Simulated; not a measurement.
# FeBr2, PBE: a self-consistent calculation at fixed positions

Program: an electronic-structure code (development build), plane waves with its own PAW datasets. The cell is strained, with displaced atoms. It was generated, and needn't be a real material.

## Input

Lengths are in Å, energies in eV and positions fractional. Keys for the starting density, mixing and convergence are left out.

```yaml
crystal:
  lattice:
    - [3.79084, 0.042506, 0.095679]
    - [-1.858609, 3.319244, -0.048472]
    - [0.15785, -0.001205, 6.054179]
  atoms:
    - { symbol: Fe, position: [0.979753, 0.922466, 0.010689] }
    - { symbol: Br, position: [0.297777, 0.627779, 0.263859] }
    - { symbol: Br, position: [0.658436, 0.275472, 0.773441] }
kpoints:
  mp_grid: { grid: [5, 5, 3], shift: [0.5, 0.0, 0.5] }
magnetization:
  spin_polarized: false
scf:
  occupations: { method: cold, width: 0.0152 }
  lower_state_search: "off"
hamiltonian:
  pseudopotentials: { kind: paw }
  xc: pbe
basis:
  ecutwfc: 420
```

## Result

- Free energy: -10046.7189 eV per cell, -3348.9063 eV per atom (its zero depends on the PAW datasets)
- Energy extrapolated to zero smearing: -10046.7189 eV per cell
- Valence electrons: 30
- k-points at the start of the run: 38
- Spin: not polarised

Electrons near each atom are the smooth valence density's integral over a sphere (radii in Å: Fe 1.40, Br 1.40). The spheres may overlap, only waves up to 11 Å⁻¹ are summed, and the values aren't ionic charges.

| Atom | Electrons |
|---|---|
| Fe 1 | 15.18 |
| Br 2 | 6.01 |
| Br 3 | 6.02 |

Long-wave Fourier components of the smooth valence density, as the integral over the cell of the density times exp(-iG·r), in electrons:

| h k l | d, Å | Re | Im |
|---|---|---|---|
| 0 0 1 | 6.048 | 14.8 | -1.03 |
| 0 1 0 | 3.340 | 7.76 | 4.75 |
| 1 0 0 | 3.326 | 9.11 | 1.13 |
| 1 -1 0 | 3.263 | 7.15 | -3.54 |
| 0 0 2 | 3.024 | 5.82 | -0.20 |
| 1 0 1 | 2.971 | 6.21 | 0.58 |
| 1 -1 1 | 2.927 | 14.1 | -5.79 |
| 0 1 -1 | 2.925 | 5.07 | 3.93 |
| 0 1 1 | 2.922 | 14.8 | 5.47 |
| 1 0 -1 | 2.861 | 15.3 | 3.27 |
| 1 -1 -1 | 2.819 | 6.50 | -3.01 |
| 1 0 2 | 2.289 | 10.5 | -0.15 |
| 1 -1 2 | 2.269 | 9.90 | -5.17 |
| 0 1 -2 | 2.243 | 8.45 | 5.95 |

This state isn't known to be the ground state. Spin polarisation was switched off, and a magnetic state may lie much lower.
